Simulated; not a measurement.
# F6Cr2K2, PBE: a self-consistent calculation at fixed positions

Program: an electronic-structure code (development build), plane waves with its own PAW datasets. The cell matches entry 4124106 of the Crystallography Open Database, at 1.027 times its volume per atom.

## Input

Lengths are in Å, energies in eV and positions fractional. Keys for the starting density, mixing and convergence are left out.

```yaml
crystal:
  lattice:
    - [-0.378536, 5.875814, 0.0]
    - [2.750314, 2.937907, 4.326545]
    - [2.750314, 2.937907, -4.326545]
  atoms:
    - { symbol: F, position: [0.963, 0.239, 0.239] }
    - { symbol: F, position: [0.037, 0.761, 0.761] }
    - { symbol: F, position: [0.5, 0.2305, 0.7695] }
    - { symbol: F, position: [0.5, 0.7695, 0.2305] }
    - { symbol: F, position: [0.442, 0.278, 0.278] }
    - { symbol: F, position: [0.558, 0.722, 0.722] }
    - { symbol: Cr, position: [0.5, 0.5, 0.5] }
    - { symbol: K, position: [0.0, 0.2516, 0.7484] }
    - { symbol: K, position: [0.0, 0.7484, 0.2516] }
    - { symbol: Cr, position: [0.5, 0.0, 0.0] }
kpoints:
  mp_grid: { grid: [4, 4, 4], shift: [0.5, 0.0, 0.0] }
magnetization:
  spin_polarized: false
scf:
  occupations: { method: gaussian, width: 0.0428 }
  lower_state_search: "off"
hamiltonian:
  pseudopotentials: { kind: paw }
  xc: pbe
total_charge: -1
basis:
  ecutwfc: 420
```

## Result

- Free energy: -14676.1119 eV per cell, -1467.6112 eV per atom (its zero depends on the PAW datasets)
- Energy extrapolated to zero smearing: -14676.0985 eV per cell
- Valence electrons: 89
- k-points at the start of the run: 20
- Spin: not polarised

Electrons near each atom are the smooth valence density's integral over a sphere (radii in Å: F 0.96, Cr 1.40, K 1.40). The spheres may overlap, only waves up to 11 Å⁻¹ are summed, and the values aren't ionic charges.

| Atom | Electrons |
|---|---|
| F 1 | 6.72 |
| F 2 | 6.72 |
| F 3 | 6.72 |
| F 4 | 6.72 |
| F 5 | 6.74 |
| F 6 | 6.74 |
| Cr 7 | 13.57 |
| K 8 | 7.85 |
| K 9 | 7.85 |
| Cr 10 | 13.62 |

Long-wave Fourier components of the smooth valence density, as its integral over the cell times exp(-iG·r), in electrons:

| h k l | d, Å | Re | Im |
|---|---|---|---|
| 1 0 1 | 4.861 | -0.28 | 0.00 |
| 1 1 0 | 4.861 | -0.28 | 0.00 |
| 0 0 1 | 4.856 | 0.09 | 0.00 |
| 0 1 0 | 4.856 | 0.09 | 0.00 |
| 0 1 -1 | 4.327 | 22.6 | 0.00 |
| 1 0 0 | 4.292 | -21.7 | 0.00 |
| 1 1 1 | 4.024 | -21.1 | 0.00 |
| 1 1 -1 | 3.047 | -18.1 | 0.00 |
| 1 -1 1 | 3.047 | -18.1 | 0.00 |
| 1 0 2 | 2.947 | -17.3 | 0.00 |
| 1 2 0 | 2.947 | -17.3 | 0.00 |
| 2 1 1 | 2.938 | 20.4 | 0.00 |
| 0 1 1 | 2.933 | 18.4 | 0.00 |
| 1 2 -1 | 2.589 | 5.00 | 0.00 |

This state isn't known to be the ground state.
